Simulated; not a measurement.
# Rb2V2Cr2O8, a composed functional: a self-consistent calculation at fixed positions

Program: an electronic-structure code (development build), plane waves with its own PAW datasets. The cell is a known structure type with other elements put in, then strained and with its atoms displaced. It was generated, and needn't be a real material.

## Input

Lengths are in Å, energies in eV and positions fractional. Keys for the starting density, mixing and convergence are left out.

```yaml
crystal:
  lattice:
    - [5.577989, -0.047727, -0.014537]
    - [-2.830327, 4.820915, 0.010406]
    - [-0.024396, 0.00608, 9.034157]
  atoms:
    - { symbol: Rb, position: [0.025962, 0.012773, 0.991711] }
    - { symbol: Rb, position: [0.996416, 0.00145, 0.493402] }
    - { symbol: V, position: [0.334864, 0.674074, 0.175688] }
    - { symbol: V, position: [0.667953, 0.341579, 0.691341] }
    - { symbol: Cr, position: [0.320397, 0.651864, 0.790352] }
    - { symbol: Cr, position: [0.675373, 0.342177, 0.293881] }
    - { symbol: O, position: [0.338965, 0.671433, 0.964361] }
    - { symbol: O, position: [0.686219, 0.3397, 0.469485] }
    - { symbol: O, position: [0.401123, 0.36638, 0.236082] }
    - { symbol: O, position: [0.633206, 0.036577, 0.236573] }
    - { symbol: O, position: [0.965474, 0.603393, 0.239123] }
    - { symbol: O, position: [0.35989, 0.392449, 0.736681] }
    - { symbol: O, position: [0.018211, 0.612905, 0.736685] }
    - { symbol: O, position: [0.609753, 0.977165, 0.732691] }
kpoints:
  mp_grid: { grid: [4, 4, 2], shift: [0.5, 0.0, 0.5] }
magnetization:
  spin_polarized: false
scf:
  occupations: { method: fermi_dirac, width: 0.0695 }
  lower_state_search: "off"
hamiltonian:
  pseudopotentials: { kind: paw }
  xc: { exchange: { rpbe: 0.13, b88: 0.87 }, correlation: pbesol }
basis:
  ecutwfc: 420
```

## Result

- Free energy: -23757.7670 eV per cell, -1696.9834 eV per atom (its zero depends on the PAW datasets)
- Energy extrapolated to zero smearing: -23757.6664 eV per cell
- Valence electrons: 120
- k-points at the start of the run: 16
- Spin: not polarised

Electrons near each atom are the smooth valence density's integral over a sphere (radii in Å: Rb 1.40, V 1.40, Cr 1.40, O 0.95). The spheres may overlap, only waves up to 11 Å⁻¹ are summed, and the values aren't ionic charges.

| Atom | Electrons |
|---|---|
| Rb 1 | 7.46 |
| Rb 2 | 7.46 |
| V 3 | 12.66 |
| V 4 | 12.96 |
| Cr 5 | 16.82 |
| Cr 6 | 17.14 |
| O 7 | 5.88 |
| O 8 | 5.84 |
| O 9 | 5.74 |
| O 10 | 5.77 |
| O 11 | 5.83 |
| O 12 | 5.80 |
| O 13 | 5.85 |
| O 14 | 5.70 |

Long-wave Fourier components of the smooth valence density, as its integral over the cell times exp(-iG·r), in electrons:

| h k l | d, Å | Re | Im |
|---|---|---|---|
| 0 0 1 | 9.034 | 0.55 | 0.81 |
| 1 -1 0 | 4.858 | -20.5 | -0.51 |
| 0 1 0 | 4.796 | -21.9 | -1.20 |
| 1 0 0 | 4.786 | -18.1 | 0.17 |
| 0 0 2 | 4.517 | -43.1 | -3.88 |
| 1 -1 -1 | 4.288 | 8.63 | 19.5 |
| 1 -1 1 | 4.269 | -8.70 | 20.2 |
| 0 1 1 | 4.239 | -6.31 | 18.4 |
| 1 0 -1 | 4.236 | -9.70 | -22.8 |
| 0 1 -1 | 4.234 | 6.68 | 21.6 |
| 1 0 1 | 4.222 | 7.35 | -21.8 |
| 1 -1 -2 | 3.317 | 22.6 | -0.20 |
| 1 -1 2 | 3.299 | 24.5 | 2.41 |
| 1 0 -2 | 3.291 | 23.6 | -4.01 |

This state isn't known to be the ground state.
